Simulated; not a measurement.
# KHoS2, PBE: a self-consistent calculation at fixed positions

Program: an electronic-structure code (development build), plane waves with its own PAW datasets. The cell is a known structure type with other elements put in, at an estimated volume. It was generated, and needn't be a real material.

## Input

Lengths are in Å, energies in eV and positions fractional. Keys for the starting density, mixing and convergence are left out.

```yaml
crystal:
  lattice:
    - [2.02556108, 3.50836507, 0.0]
    - [-2.02556108, 3.50836507, 0.0]
    - [0.0, -2.33891038, 7.2590853]
  atoms:
    - { symbol: K, position: [0.0, 0.0, 0.0] }
    - { symbol: Ho, position: [0.5, 0.5, 0.5], spin: 4, spin_axis: [1.0, 0.0, 0.0] }
    - { symbol: S, position: [0.2416, 0.2416, 0.7248] }
    - { symbol: S, position: [0.7584, 0.7584, 0.2752] }
kpoints:
  mp_grid: { grid: [5, 5, 3], shift: [0.0, 0.0, 0.5] }
magnetization:
  noncollinear: true
  spin_orbit: false
  spin_spiral: { q: [0.457, -0.062, 0.052] }
scf:
  occupations: { method: fermi_dirac }
hamiltonian:
  pseudopotentials: { kind: paw }
  xc: pbe
basis:
  ecutwfc: 420
```

## Result

- Free energy: -14668.2470 eV per cell, -3667.0618 eV per atom (its zero depends on the PAW datasets)
- Energy extrapolated to zero smearing: -14668.2352 eV per cell
- Valence electrons: 42
- k-points at the start of the run: 38
- Spin: spinor wavefunctions

Electrons near each atom are the smooth valence density's integral over a sphere (radii in Å: K 1.40, Ho 1.40, S 1.32). The spheres may overlap, only waves up to 11 Å⁻¹ are summed, and the values aren't ionic charges. The spin moments are the program's own, under a smooth weight round each atom that overlaps its neighbours', so an atom can show some of a neighbour's spin and they needn't add up to the total. Each is in the spiral's frame at its atom.

| Atom | Electrons | Spin moment (x, y, z), μB |
|---|---|---|
| K 1 | 7.90 | 0.00, 0.00, 0.00 |
| Ho 2 | 18.69 | 3.67, 0.00, 0.00 |
| S 3 | 5.34 | 0.01, 0.01, 0.00 |
| S 4 | 5.34 | 0.01, -0.01, 0.00 |

Long-wave Fourier components of the smooth valence density, as its integral over the cell times exp(-iG·r), in electrons:

| h k l | d, Å | Re | Im |
|---|---|---|---|
| 0 0 1 | 7.259 | -12.8 | 0.00 |
| 0 0 2 | 3.630 | 14.2 | 0.00 |
| 0 1 0 | 3.464 | -8.58 | 0.00 |
| 1 0 0 | 3.464 | -8.58 | 0.00 |
| 1 1 -1 | 3.464 | -8.58 | 0.00 |
| 1 1 0 | 3.339 | 13.6 | 0.00 |
| 0 1 -1 | 3.339 | 13.6 | 0.00 |
| 1 0 -1 | 3.339 | 13.6 | 0.00 |
| 0 1 1 | 2.949 | 23.4 | 0.00 |
| 1 0 1 | 2.949 | 23.4 | 0.00 |
| 1 1 -2 | 2.949 | 23.4 | 0.00 |
| 0 1 -2 | 2.732 | -6.76 | 0.00 |
| 1 0 -2 | 2.732 | -6.76 | 0.00 |
| 1 1 1 | 2.732 | -6.76 | 0.00 |

This state isn't known to be the ground state. An open f shell has many self-consistent states, and a run often ends in a higher one.
